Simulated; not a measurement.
# Ge2Nd2Co2, PBE: a self-consistent calculation at fixed positions

Program: an electronic-structure code (development build), plane waves with its own PAW datasets. The cell is strained, with displaced atoms. It was generated, and needn't be a real material.

## Input

Lengths are in Å, energies in eV and positions fractional. Keys for the starting density, mixing and convergence are left out.

```yaml
crystal:
  lattice:
    - [4.128134, -0.138106, -0.062379]
    - [-0.138106, 4.098877, 0.008889]
    - [-0.102231, 0.014569, 6.652839]
  atoms:
    - { symbol: Ge, position: [0.96272, 0.474682, 0.803374] }
    - { symbol: Ge, position: [0.532575, 0.98959, 0.161083] }
    - { symbol: Nd, position: [0.994187, 0.491694, 0.318991] }
    - { symbol: Nd, position: [0.572647, 0.992719, 0.710841] }
    - { symbol: Co, position: [0.037344, 0.030364, 0.048412] }
    - { symbol: Co, position: [0.509169, 0.467429, 0.966786] }
kpoints:
  mp_grid: { grid: [5, 5, 3], shift: [0.5, 0.0, 0.5] }
magnetization:
  spin_polarized: false
scf:
  occupations: { method: fermi_dirac }
  lower_state_search: "off"
hamiltonian:
  pseudopotentials: { kind: paw }
  xc: pbe
basis:
  ecutwfc: 420
```

## Result

- Free energy: -33502.9209 eV per cell, -5583.8202 eV per atom (its zero depends on the PAW datasets)
- Energy extrapolated to zero smearing: -33502.3791 eV per cell
- Valence electrons: 90
- k-points at the start of the run: 38
- Spin: not polarised

Electrons near each atom are the smooth valence density's integral over a sphere (radii in Å: Ge 1.40, Nd 1.40, Co 1.39). The spheres may overlap, only waves up to 11 Å⁻¹ are summed, and the values aren't ionic charges.

| Atom | Electrons |
|---|---|
| Ge 1 | 13.47 |
| Ge 2 | 13.56 |
| Nd 3 | 11.65 |
| Nd 4 | 11.81 |
| Co 5 | 17.20 |
| Co 6 | 17.19 |

Long-wave Fourier components of the smooth valence density, as its integral over the cell times exp(-iG·r), in electrons:

| h k l | d, Å | Re | Im |
|---|---|---|---|
| 0 0 1 | 6.651 | 34.0 | 0.52 |
| 1 0 0 | 4.120 | 0.49 | 6.80 |
| 0 1 0 | 4.092 | 0.18 | -6.79 |
| 1 0 -1 | 3.551 | 0.40 | 1.11 |
| 0 1 1 | 3.490 | 4.51 | -16.2 |
| 0 1 -1 | 3.481 | 1.97 | 5.65 |
| 1 0 1 | 3.456 | -9.01 | -3.45 |
| 0 0 2 | 3.325 | -1.12 | -2.93 |
| 1 -1 0 | 3.006 | -6.46 | 1.25 |
| 1 1 0 | 2.811 | -6.04 | -3.73 |
| 1 -1 -1 | 2.764 | 18.3 | -1.21 |
| 1 -1 1 | 2.714 | 19.3 | -5.18 |
| 1 0 -2 | 2.627 | -3.02 | -14.6 |
| 1 1 -1 | 2.607 | 17.6 | -2.75 |

This state isn't known to be the ground state.
